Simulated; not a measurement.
# Zn, PBE: a self-consistent calculation at fixed positions

Program: an electronic-structure code (development build), plane waves with its own PAW datasets. The system is an isolated atom, molecule or cluster in a periodic box.

## Input

Lengths are in Å, energies in eV and positions fractional. Keys for the starting density, mixing and convergence are left out.

```yaml
crystal:
  lattice:
    - [5.823848, 0.0, 0.0]
    - [0.0, 5.88655, 0.0]
    - [0.0, 0.0, 6.326495]
  atoms:
    - { symbol: Zn, position: [0.765454, 0.110399, 0.435878] }
kpoints:
  mp_grid: { grid: [1, 1, 1], shift: [0.0, 0.0, 0.0] }
magnetization:
  spin_polarized: false
scf:
  occupations: { method: fermi_dirac }
  lower_state_search: "off"
hamiltonian:
  pseudopotentials: { kind: paw }
  xc: pbe
basis:
  ecutwfc: 420
```

## Result

- Free energy: -3318.2322 eV per cell, -3318.2322 eV per atom (its zero depends on the PAW datasets)
- Energy extrapolated to zero smearing: -3318.2322 eV per cell
- Valence electrons: 12
- k-points at the start of the run: 1
- Spin: not polarised

Electrons near each atom are the smooth valence density's integral over a sphere (radii in Å: Zn 1.40). The spheres may overlap, only waves up to 11 Å⁻¹ are summed, and the values aren't ionic charges.

| Atom | Electrons |
|---|---|
| Zn 1 | 10.77 |

Long-wave Fourier components of the smooth valence density, as its integral over the cell times exp(-iG·r), in electrons:

| h k l | d, Å | Re | Im |
|---|---|---|---|
| 0 0 1 | 6.327 | -9.97 | -4.25 |
| 0 1 0 | 5.887 | 8.21 | -6.82 |
| 1 0 0 | 5.824 | 1.03 | 10.6 |
| 0 1 1 | 4.310 | -9.42 | 2.82 |
| 0 1 -1 | 4.310 | -4.49 | 8.75 |
| 1 0 1 | 4.285 | 2.95 | -9.36 |
| 1 0 -1 | 4.285 | -4.71 | -8.61 |
| 1 1 0 | 4.140 | 6.89 | 6.82 |
| 1 -1 0 | 4.140 | -5.44 | 8.02 |
| 1 1 1 | 3.464 | -3.42 | -8.37 |
| 1 1 -1 | 3.464 | -8.40 | -3.33 |
| 1 -1 1 | 3.464 | 7.60 | -4.89 |
| 1 -1 -1 | 3.464 | 1.74 | -8.87 |
| 0 0 2 | 3.163 | 6.02 | 6.27 |

This state isn't known to be the ground state.
